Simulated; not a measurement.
# Li2Br2O4H4, r2SCAN: a self-consistent calculation at fixed positions

Program: an electronic-structure code (development build), plane waves with its own PAW datasets. The cell is a known structure type with other elements put in, at an estimated volume. It was generated, and needn't be a real material.

## Input

Lengths are in Å, energies in eV and positions fractional. Keys for the starting density, mixing and convergence are left out.

```yaml
crystal:
  lattice:
    - [6.104786, 0.0, 0.0]
    - [0.0, 3.530874, 0.0]
    - [-1.815545, 0.0, 6.217958]
  atoms:
    - { symbol: Li, position: [0.28392, 0.25, 0.11139] }
    - { symbol: Li, position: [0.71608, 0.75, 0.88861] }
    - { symbol: Br, position: [0.2312, 0.75, 0.4264] }
    - { symbol: Br, position: [0.7688, 0.25, 0.5736] }
    - { symbol: O, position: [0.1063, 0.75, 0.9087] }
    - { symbol: O, position: [0.8937, 0.25, 0.0913] }
    - { symbol: H, position: [0.1304, 0.75, 0.7686] }
    - { symbol: H, position: [0.8696, 0.25, 0.2314] }
    - { symbol: O, position: [0.5479, 0.75, 0.1612] }
    - { symbol: O, position: [0.4521, 0.25, 0.8388] }
    - { symbol: H, position: [0.6557, 0.75, 0.301] }
    - { symbol: H, position: [0.3443, 0.25, 0.699] }
kpoints:
  mp_grid: { grid: [3, 5, 3], shift: [0.0, 0.5, 0.0] }
magnetization:
  spin_polarized: false
scf:
  occupations: { method: cold, width: 0.2103 }
  lower_state_search: "off"
hamiltonian:
  pseudopotentials: { kind: paw }
  xc: r2scan
basis:
  ecutwfc: 500
```

## Result

- Free energy: -8329.8697 eV per cell, -694.1558 eV per atom (its zero depends on the PAW datasets)
- Energy extrapolated to zero smearing: -8329.8636 eV per cell
- Valence electrons: 48
- k-points at the start of the run: 15
- Spin: not polarised

Electrons near each atom are the smooth valence density's integral over a sphere (radii in Å: Li 1.40, Br 1.40, O 0.95, H 0.66). The spheres may overlap, only waves up to 11 Å⁻¹ are summed, and the values aren't ionic charges.

| Atom | Electrons |
|---|---|
| Li 1 | 2.66 |
| Li 2 | 2.66 |
| Br 3 | 5.91 |
| Br 4 | 5.91 |
| O 5 | 5.64 |
| O 6 | 5.64 |
| H 7 | 1.08 |
| H 8 | 1.08 |
| O 9 | 5.65 |
| O 10 | 5.65 |
| H 11 | 1.09 |
| H 12 | 1.09 |

Long-wave Fourier components of the smooth valence density, as its integral over the cell times exp(-iG·r), in electrons:

| h k l | d, Å | Re | Im |
|---|---|---|---|
| 0 0 1 | 6.218 | 8.99 | 0.00 |
| 1 0 0 | 5.860 | -1.46 | 0.00 |
| 1 0 -1 | 5.025 | -1.02 | 0.00 |
| 1 0 1 | 3.770 | 2.06 | 0.00 |
| 1 0 -2 | 3.134 | -1.67 | 0.00 |
| 0 0 2 | 3.109 | 2.18 | 0.00 |
| 0 1 1 | 3.070 | 2.96 | 0.00 |
| 0 1 -1 | 3.070 | -2.96 | 0.00 |
| 1 1 0 | 3.024 | 4.88 | 0.00 |
| 1 -1 0 | 3.024 | -4.88 | 0.00 |
| 2 0 -1 | 2.994 | 7.23 | 0.00 |
| 2 0 0 | 2.930 | 0.32 | 0.00 |
| 1 1 -1 | 2.889 | 7.33 | 0.00 |
| 1 -1 -1 | 2.889 | -7.33 | 0.00 |

This state isn't known to be the ground state.
